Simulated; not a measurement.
# NbS2Na, a composed functional: a self-consistent calculation at fixed positions

Program: an electronic-structure code (development build), plane waves with its own PAW datasets. The cell is a known structure type with other elements put in, at an estimated volume. It was generated, and needn't be a real material.

## Input

Lengths are in Å, energies in eV and positions fractional. Keys for the starting density, mixing and convergence are left out.

```yaml
crystal:
  lattice:
    - [1.684982, 2.918473, 0.0]
    - [-1.684982, 2.918473, 0.0]
    - [0.0, -1.945646, 7.056852]
  atoms:
    - { symbol: Nb, position: [0.0, 0.0, 0.0] }
    - { symbol: S, position: [0.61, 0.61, 0.83] }
    - { symbol: Na, position: [0.83, 0.83, 0.49] }
    - { symbol: S, position: [0.4, 0.4, 0.2] }
kpoints:
  mp_grid: { grid: [6, 6, 3], shift: [0.0, 0.0, 0.5] }
magnetization:
  spin_polarized: false
scf:
  occupations: { method: fermi_dirac }
  lower_state_search: "off"
hamiltonian:
  pseudopotentials: { kind: paw }
  xc: { exchange: { slater: 0.84, b88: 0.16 }, correlation: lyp }
basis:
  ecutwfc: 420
```

## Result

- Free energy: -7612.0363 eV per cell, -1903.0091 eV per atom (its zero depends on the PAW datasets)
- Energy extrapolated to zero smearing: -7612.0143 eV per cell
- Valence electrons: 34
- k-points at the start of the run: 34
- Spin: not polarised

Electrons near each atom are the smooth valence density's integral over a sphere (radii in Å: Nb 1.40, S 1.32, Na 1.40). The spheres may overlap, only waves up to 11 Å⁻¹ are summed, and the values aren't ionic charges.

| Atom | Electrons |
|---|---|
| Nb 1 | 12.01 |
| S 2 | 5.84 |
| Na 3 | 8.32 |
| S 4 | 5.64 |

Long-wave Fourier components of the smooth valence density, as the integral over the cell of the density times exp(-iG·r), in electrons:

| h k l | d, Å | Re | Im |
|---|---|---|---|
| 0 0 1 | 7.057 | 7.18 | -0.92 |
| 0 0 2 | 3.528 | 10.3 | 1.78 |
| 1 1 -1 | 2.891 | 5.75 | -5.89 |
| 0 1 0 | 2.891 | 5.75 | 5.89 |
| 1 0 0 | 2.891 | 5.75 | 5.89 |
| 0 1 -1 | 2.813 | 4.08 | -5.41 |
| 1 1 0 | 2.813 | 4.08 | 5.41 |
| 1 0 -1 | 2.813 | 4.08 | -5.41 |
| 1 1 -2 | 2.556 | -0.36 | 5.17 |
| 0 1 1 | 2.556 | -0.36 | -5.17 |
| 1 0 1 | 2.556 | -0.36 | -5.17 |
| 0 1 -2 | 2.403 | 11.7 | 5.36 |
| 1 1 1 | 2.403 | 11.7 | -5.36 |
| 1 0 -2 | 2.403 | 11.7 | 5.36 |

This state isn't known to be the ground state.
